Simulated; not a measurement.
# F12K2Nb2, PBE: a self-consistent calculation at fixed positions

Program: an electronic-structure code (development build), plane waves with its own PAW datasets. The cell is strained, with displaced atoms. It was generated, and needn't be a real material.

## Input

Lengths are in Å, energies in eV and positions fractional. Keys for the starting density, mixing and convergence are left out.

```yaml
crystal:
  lattice:
    - [5.059151, 0.112987, -0.012238]
    - [0.112987, 5.219633, 0.037528]
    - [-0.023744, 0.072811, 9.991805]
  atoms:
    - { symbol: F, position: [0.278805, 0.140932, 0.110324] }
    - { symbol: F, position: [0.123155, 0.746907, 0.870623] }
    - { symbol: F, position: [0.729359, 0.869787, 0.100206] }
    - { symbol: F, position: [0.878594, 0.260987, 0.896611] }
    - { symbol: F, position: [0.671353, 0.149882, 0.627918] }
    - { symbol: F, position: [0.869057, 0.746965, 0.385026] }
    - { symbol: F, position: [0.22271, 0.85637, 0.605657] }
    - { symbol: F, position: [0.10071, 0.293895, 0.381167] }
    - { symbol: F, position: [0.330091, 0.679508, 0.25593] }
    - { symbol: F, position: [0.695931, 0.715169, 0.760104] }
    - { symbol: F, position: [0.712836, 0.280948, 0.25812] }
    - { symbol: F, position: [0.300267, 0.298617, 0.747723] }
    - { symbol: K, position: [0.467385, 0.504653, 0.026398] }
    - { symbol: K, position: [0.537136, 0.49955, 0.492362] }
    - { symbol: Nb, position: [0.01877, 0.958615, 0.245935] }
    - { symbol: Nb, position: [0.983347, 0.021161, 0.748855] }
kpoints:
  mp_grid: { grid: [4, 4, 2], shift: [0.0, 0.0, 0.0] }
magnetization:
  spin_polarized: false
scf:
  occupations: { method: fermi_dirac }
  lower_state_search: "off"
hamiltonian:
  pseudopotentials: { kind: paw }
  xc: pbe
basis:
  ecutwfc: 420
```

## Result

- Free energy: -21891.0551 eV per cell, -1368.1909 eV per atom (its zero depends on the PAW datasets)
- Energy extrapolated to zero smearing: -21891.0548 eV per cell
- Valence electrons: 128
- k-points at the start of the run: 20
- Spin: not polarised

Electrons near each atom are the smooth valence density's integral over a sphere (radii in Å: F 0.96, K 1.40, Nb 1.40). The spheres may overlap, only waves up to 11 Å⁻¹ are summed, and the values aren't ionic charges.

| Atom | Electrons |
|---|---|
| F 1 | 6.64 |
| F 2 | 6.67 |
| F 3 | 6.61 |
| F 4 | 6.65 |
| F 5 | 6.66 |
| F 6 | 6.67 |
| F 7 | 6.65 |
| F 8 | 6.59 |
| F 9 | 6.64 |
| F 10 | 6.62 |
| F 11 | 6.62 |
| F 12 | 6.61 |
| K 13 | 7.89 |
| K 14 | 7.88 |
| Nb 15 | 10.93 |
| Nb 16 | 11.11 |

Long-wave Fourier components of the smooth valence density, as its integral over the cell times exp(-iG·r), in electrons:

| h k l | d, Å | Re | Im |
|---|---|---|---|
| 0 0 1 | 9.991 | 0.49 | -0.97 |
| 0 1 0 | 5.215 | 11.2 | 0.67 |
| 1 0 0 | 5.056 | 11.2 | 0.90 |
| 0 0 2 | 4.995 | -24.1 | -0.13 |
| 0 1 1 | 4.651 | 4.42 | 2.77 |
| 0 1 -1 | 4.596 | 0.00 | -3.67 |
| 1 0 -1 | 4.521 | 0.54 | -2.78 |
| 1 0 1 | 4.501 | -1.02 | -0.15 |
| 1 1 0 | 3.713 | 25.7 | 3.92 |
| 0 1 2 | 3.634 | -18.8 | -16.8 |
| 0 1 -2 | 3.582 | -15.4 | 16.2 |
| 1 0 -2 | 3.563 | -13.5 | -20.5 |
| 1 -1 0 | 3.553 | 24.2 | -0.23 |
| 1 0 2 | 3.544 | -19.1 | 21.5 |

This state isn't known to be the ground state.
